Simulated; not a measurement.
# HgSnCu2S4, r2SCAN +U: a self-consistent calculation at fixed positions

Program: an electronic-structure code (development build), plane waves with its own PAW datasets. The cell matches entry 2312276 of the Crystallography Open Database, at 0.964 times its volume per atom.

## Input

Lengths are in Å, energies in eV and positions fractional. Keys for the starting density, mixing and convergence are left out.

```yaml
crystal:
  lattice:
    - [-2.75610596, 2.75610596, 5.36422644]
    - [2.75610596, -2.75610596, 5.36422644]
    - [2.75610596, 2.75610596, -5.36422644]
  atoms:
    - { symbol: Hg, position: [0.0, 0.0, 0.0] }
    - { symbol: Sn, position: [0.5, 0.5, 0.0] }
    - { symbol: Cu, position: [0.25, 0.75, 0.5] }
    - { symbol: Cu, position: [0.75, 0.25, 0.5] }
    - { symbol: S, position: [0.60342, 0.60342, 0.4804] }
    - { symbol: S, position: [0.39658, 0.87698, 0.0] }
    - { symbol: S, position: [0.12302, 0.12302, 0.5196] }
    - { symbol: S, position: [0.87698, 0.39658, 0.0] }
kpoints:
  mp_grid: { grid: [4, 4, 5], shift: [0.0, 0.0, 0.5] }
magnetization:
  spin_polarized: false
scf:
  occupations: { method: fermi_dirac, width: 0.0128 }
hamiltonian:
  pseudopotentials: { kind: paw }
  xc: r2scan
  hubbard: { projectors: atomic, sites: [{ species: Cu, l: d, u_eff: 5.26 }] }
basis:
  ecutwfc: 500
```

## Result

- Free energy: -36754.5061 eV per cell, -4594.3133 eV per atom (its zero depends on the PAW datasets)
- Energy extrapolated to zero smearing: -36754.5061 eV per cell
- Valence electrons: 96
- k-points at the start of the run: 27
- Spin: not polarised

Electrons near each atom are the smooth valence density's integral over a sphere (radii in Å: Hg 1.40, Sn 1.40, Cu 1.40, S 1.32). The spheres may overlap, only waves up to 11 Å⁻¹ are summed, and the values aren't ionic charges.

| Atom | Electrons |
|---|---|
| Hg 1 | 18.70 |
| Sn 2 | 12.46 |
| Cu 3 | 18.82 |
| Cu 4 | 18.82 |
| S 5 | 5.49 |
| S 6 | 5.49 |
| S 7 | 5.49 |
| S 8 | 5.49 |

Eigenvalues of the Hubbard occupation matrices (for one spin):

- Cu 3 3d: 0.99 0.99 0.99 0.99 0.99
- Cu 4 3d: 0.99 0.99 0.99 0.99 0.99

Long-wave Fourier components of the smooth valence density, as its integral over the cell times exp(-iG·r), in electrons:

| h k l | d, Å | Re | Im |
|---|---|---|---|
| 1 1 -1 | 5.364 | -9.10 | 0.00 |
| 0 1 0 | 4.903 | 4.83 | 0.00 |
| 0 1 -1 | 4.903 | 4.83 | 0.00 |
| 1 0 0 | 4.903 | 4.83 | 0.00 |
| 1 0 -1 | 4.903 | 4.83 | 0.00 |
| 0 0 1 | 3.898 | -7.65 | 0.00 |
| 1 -1 0 | 3.898 | -7.65 | 0.00 |
| 0 2 -1 | 3.153 | 51.3 | 11.3 |
| 1 1 0 | 3.153 | 51.3 | -11.3 |
| 1 1 -2 | 3.153 | 51.3 | -11.3 |
| 2 0 -1 | 3.153 | 51.3 | 11.3 |
| 1 2 -2 | 3.000 | 5.02 | 0.00 |
| 1 2 -1 | 3.000 | 5.02 | 0.00 |
| 2 1 -2 | 3.000 | 5.02 | 0.00 |

This state isn't known to be the ground state.
